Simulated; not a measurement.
# Li4Y2, r2SCAN: a self-consistent calculation at fixed positions

Program: an electronic-structure code (development build), plane waves with its own PAW datasets. The cell is a known structure type with other elements put in, then strained and with its atoms displaced. It was generated, and needn't be a real material.

## Input

Lengths are in Å, energies in eV and positions fractional. Keys for the starting density, mixing and convergence are left out.

```yaml
crystal:
  lattice:
    - [0.170334, 4.358355, 4.520089]
    - [4.608421, 0.209467, 4.480956]
    - [4.552776, 4.263578, 0.265112]
  atoms:
    - { symbol: Li, position: [0.600439, 0.720405, 0.593925] }
    - { symbol: Li, position: [0.124903, 0.549944, 0.638901] }
    - { symbol: Li, position: [0.676116, 0.615649, 0.171834] }
    - { symbol: Li, position: [0.555706, 0.156301, 0.578859] }
    - { symbol: "Y", position: [0.952557, 0.093255, 0.92459] }
    - { symbol: "Y", position: [0.273862, 0.213905, 0.279848] }
kpoints:
  mp_grid: { grid: [4, 4, 4], shift: [0.0, 0.0, 0.0] }
magnetization:
  spin_polarized: false
scf:
  occupations: { method: fermi_dirac }
  lower_state_search: "off"
hamiltonian:
  pseudopotentials: { kind: paw }
  xc: r2scan
basis:
  ecutwfc: 500
```

## Result

- Free energy: -8537.8609 eV per cell, -1422.9768 eV per atom (its zero depends on the PAW datasets)
- Energy extrapolated to zero smearing: -8537.7622 eV per cell
- Valence electrons: 34
- k-points at the start of the run: 36
- Spin: not polarised

Electrons near each atom are the smooth valence density's integral over a sphere (radii in Å: Li 1.40, Y 1.40). The spheres may overlap, only waves up to 11 Å⁻¹ are summed, and the values aren't ionic charges.

| Atom | Electrons |
|---|---|
| Li 1 | 2.60 |
| Li 2 | 2.55 |
| Li 3 | 2.48 |
| Li 4 | 2.60 |
| Y 5 | 8.73 |
| Y 6 | 8.75 |

Long-wave Fourier components of the smooth valence density, as its integral over the cell times exp(-iG·r), in electrons:

| h k l | d, Å | Re | Im |
|---|---|---|---|
| 1 1 1 | 5.274 | 7.21 | 5.74 |
| 1 0 0 | 5.016 | 2.81 | -2.85 |
| 0 1 0 | 4.936 | 5.21 | -9.43 |
| 0 0 1 | 4.861 | 0.93 | -1.89 |
| 0 1 1 | 4.490 | 0.23 | -0.77 |
| 1 1 0 | 4.356 | -3.49 | -2.62 |
| 1 0 1 | 4.197 | 2.18 | 7.57 |
| 1 2 1 | 3.207 | 10.4 | -0.24 |
| 2 1 1 | 3.134 | 8.54 | 0.64 |
| 1 1 2 | 3.103 | 9.12 | 5.01 |
| 1 0 -1 | 3.052 | 10.1 | -0.59 |
| 1 -1 0 | 3.031 | 8.05 | 2.47 |
| 0 1 -1 | 2.922 | 6.54 | -2.41 |
| 1 2 2 | 2.759 | 4.70 | -7.97 |

This state isn't known to be the ground state.
